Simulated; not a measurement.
# La2Se2, PBE: a self-consistent calculation at fixed positions

Program: an electronic-structure code (development build), plane waves with its own PAW datasets. The cell is strained, with displaced atoms. It was generated, and needn't be a real material.

## Input

Lengths are in Å, energies in eV and positions fractional. Keys for the starting density, mixing and convergence are left out.

```yaml
crystal:
  lattice:
    - [-3.005272, 5.842782, 3.147396]
    - [2.955294, 0.017422, 3.062574]
    - [3.033106, 2.965503, -0.06039]
  atoms:
    - { symbol: La, position: [0.002126, 0.005365, 0.026449] }
    - { symbol: La, position: [0.485312, 0.505979, 0.995728] }
    - { symbol: Se, position: [0.239027, 0.763459, 0.525665] }
    - { symbol: Se, position: [0.744397, 0.234265, 0.504163] }
kpoints:
  mp_grid: { grid: [3, 5, 5], shift: [0.5, 0.5, 0.5] }
magnetization:
  spin_polarized: false
scf:
  occupations: { method: fermi_dirac, width: 0.1012 }
  lower_state_search: "off"
hamiltonian:
  pseudopotentials: { kind: paw }
  xc: pbe
basis:
  ecutwfc: 420
```

## Result

- Free energy: -23446.0714 eV per cell, -5861.5179 eV per atom (its zero depends on the PAW datasets)
- Energy extrapolated to zero smearing: -23446.0270 eV per cell
- Valence electrons: 54
- k-points at the start of the run: 38
- Spin: not polarised

Electrons near each atom are the smooth valence density's integral over a sphere (radii in Å: La 1.40, Se 1.40). The spheres may overlap, only waves up to 11 Å⁻¹ are summed, and the values aren't ionic charges.

| Atom | Electrons |
|---|---|
| La 1 | 8.27 |
| La 2 | 8.26 |
| Se 3 | 15.25 |
| Se 4 | 15.18 |

Long-wave Fourier components of the smooth valence density, as its integral over the cell times exp(-iG·r), in electrons:

| h k l | d, Å | Re | Im |
|---|---|---|---|
| 1 0 0 | 6.987 | 0.54 | -0.92 |
| 0 1 0 | 3.686 | 2.27 | 0.02 |
| 0 1 1 | 3.612 | -3.96 | -0.65 |
| 1 0 1 | 3.602 | 1.19 | -1.66 |
| 0 0 1 | 3.550 | -13.7 | 1.54 |
| 2 0 0 | 3.493 | -13.8 | -1.70 |
| 1 1 1 | 3.460 | -13.7 | 0.15 |
| 1 -1 0 | 3.432 | -13.7 | -0.31 |
| 1 1 0 | 3.113 | 30.8 | 1.35 |
| 1 -1 -1 | 3.005 | 29.3 | 4.13 |
| 2 0 1 | 2.939 | 29.0 | 0.29 |
| 1 0 -1 | 2.856 | -1.81 | 0.07 |
| 2 1 1 | 2.759 | 2.56 | -1.33 |
| 2 -1 0 | 2.699 | -2.45 | -0.94 |

This state isn't known to be the ground state.
